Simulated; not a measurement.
# Co2Al2Ge2, PBEsol: a self-consistent calculation at fixed positions

Program: an electronic-structure code (development build), plane waves with its own PAW datasets. The cell is a known structure type with other elements put in, at an estimated volume. It was generated, and needn't be a real material.

## Input

Lengths are in Å, energies in eV and positions fractional. Keys for the starting density, mixing and convergence are left out.

```yaml
crystal:
  lattice:
    - [3.846686, 0.0, 0.0]
    - [0.0, 3.846686, 0.0]
    - [0.0, 0.0, 5.830962]
  atoms:
    - { symbol: Co, position: [0.0, 0.0, 0.0] }
    - { symbol: Co, position: [0.5, 0.5, 0.0] }
    - { symbol: Al, position: [0.5, 0.0, 0.727] }
    - { symbol: Al, position: [0.0, 0.5, 0.273] }
    - { symbol: Ge, position: [0.5, 0.0, 0.28] }
    - { symbol: Ge, position: [0.0, 0.5, 0.72] }
kpoints:
  mp_grid: { grid: [5, 5, 3], shift: [0.0, 0.0, 0.0] }
magnetization:
  spin_polarized: false
scf:
  occupations: { method: fermi_dirac, width: 0.0458 }
  lower_state_search: "off"
hamiltonian:
  pseudopotentials: { kind: paw }
  xc: pbesol
basis:
  ecutwfc: 420
```

## Result

- Free energy: -19744.0790 eV per cell, -3290.6798 eV per atom (its zero depends on the PAW datasets)
- Energy extrapolated to zero smearing: -19744.0713 eV per cell
- Valence electrons: 68
- k-points at the start of the run: 12
- Spin: not polarised

Electrons near each atom are the smooth valence density's integral over a sphere (radii in Å: Co 1.39, Al 1.40, Ge 1.40). The spheres may overlap, only waves up to 11 Å⁻¹ are summed, and the values aren't ionic charges.

| Atom | Electrons |
|---|---|
| Co 1 | 17.12 |
| Co 2 | 17.12 |
| Al 3 | 2.37 |
| Al 4 | 2.37 |
| Ge 5 | 13.26 |
| Ge 6 | 13.26 |

Long-wave Fourier components of the smooth valence density, as its integral over the cell times exp(-iG·r), in electrons:

| h k l | d, Å | Re | Im |
|---|---|---|---|
| 0 0 1 | 5.831 | 26.0 | 0.00 |
| 0 1 1 | 3.211 | 0.00 | -18.4 |
| 0 1 -1 | 3.211 | 0.00 | 18.4 |
| 1 0 1 | 3.211 | 0.00 | 18.4 |
| 1 0 -1 | 3.211 | 0.00 | -18.4 |
| 0 0 2 | 2.916 | 6.47 | 0.00 |
| 1 1 0 | 2.720 | 5.13 | 0.00 |
| 1 -1 0 | 2.720 | 5.13 | 0.00 |
| 1 1 1 | 2.465 | 25.7 | 0.00 |
| 1 1 -1 | 2.465 | 25.7 | 0.00 |
| 1 -1 1 | 2.465 | 25.7 | 0.00 |
| 1 -1 -1 | 2.465 | 25.7 | 0.00 |
| 0 1 2 | 2.324 | 0.00 | 6.14 |
| 0 1 -2 | 2.324 | 0.00 | -6.14 |

This state isn't known to be the ground state.
